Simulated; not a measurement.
# Pt2F8, PBE: a self-consistent calculation at fixed positions

Program: an electronic-structure code (development build), plane waves with its own PAW datasets. The cell is strained, with displaced atoms. It was generated, and needn't be a real material.

## Input

Lengths are in Å, energies in eV and positions fractional. Keys for the starting density, mixing and convergence are left out.

```yaml
crystal:
  lattice:
    - [0.130146, 4.586692, 3.028345]
    - [0.130425, -4.319084, 2.593387]
    - [4.752054, -0.133948, -2.592126]
  atoms:
    - { symbol: Pt, position: [0.985493, 0.985378, 0.993831] }
    - { symbol: Pt, position: [0.743312, 0.240333, 0.484583] }
    - { symbol: F, position: [0.261409, 0.999732, 0.294164] }
    - { symbol: F, position: [0.698511, 0.969538, 0.683212] }
    - { symbol: F, position: [0.767823, 0.975989, 0.192895] }
    - { symbol: F, position: [0.742336, 0.526718, 0.794621] }
    - { symbol: F, position: [0.752592, 0.479302, 0.361905] }
    - { symbol: F, position: [0.168227, 0.397629, 0.657931] }
    - { symbol: F, position: [0.205492, 0.44993, 0.178352] }
    - { symbol: F, position: [0.256174, 0.026325, 0.841346] }
kpoints:
  mp_grid: { grid: [4, 4, 4], shift: [0.0, 0.0, 0.5] }
magnetization:
  spin_polarized: false
scf:
  occupations: { method: fermi_dirac }
  lower_state_search: "off"
hamiltonian:
  pseudopotentials: { kind: paw }
  xc: pbe
basis:
  ecutwfc: 420
```

## Result

- Free energy: -31495.8012 eV per cell, -3149.5801 eV per atom (its zero depends on the PAW datasets)
- Energy extrapolated to zero smearing: -31495.7505 eV per cell
- Valence electrons: 92
- k-points at the start of the run: 32
- Spin: not polarised

Electrons near each atom are the smooth valence density's integral over a sphere (radii in Å: Pt 1.40, F 0.96). The spheres may overlap, only waves up to 11 Å⁻¹ are summed, and the values aren't ionic charges.

| Atom | Electrons |
|---|---|
| Pt 1 | 18.06 |
| Pt 2 | 19.26 |
| F 3 | 6.74 |
| F 4 | 6.84 |
| F 5 | 6.90 |
| F 6 | 6.75 |
| F 7 | 7.42 |
| F 8 | 6.62 |
| F 9 | 6.64 |
| F 10 | 6.74 |

Long-wave Fourier components of the smooth valence density, as the integral over the cell of the density times exp(-iG·r), in electrons:

| h k l | d, Å | Re | Im |
|---|---|---|---|
| 0 0 1 | 4.867 | -1.61 | -0.80 |
| 1 0 0 | 4.553 | 15.8 | 15.4 |
| 1 -1 0 | 4.438 | 2.58 | 0.30 |
| 1 0 -1 | 4.279 | 15.0 | -15.0 |
| 0 1 0 | 4.237 | 15.4 | -16.4 |
| 0 1 -1 | 3.994 | 16.5 | 15.7 |
| 1 -1 -1 | 3.290 | 23.8 | -3.34 |
| 1 -1 1 | 3.268 | 25.2 | 2.02 |
| 1 0 1 | 2.814 | 9.24 | -13.2 |
| 1 1 -1 | 2.792 | -2.02 | 7.72 |
| 0 1 1 | 2.741 | 11.6 | 11.2 |
| 2 -1 0 | 2.651 | 9.74 | -5.08 |
| 1 0 -2 | 2.622 | 11.4 | 11.3 |
| 2 -1 -1 | 2.598 | 4.05 | 10.0 |

This state isn't known to be the ground state.
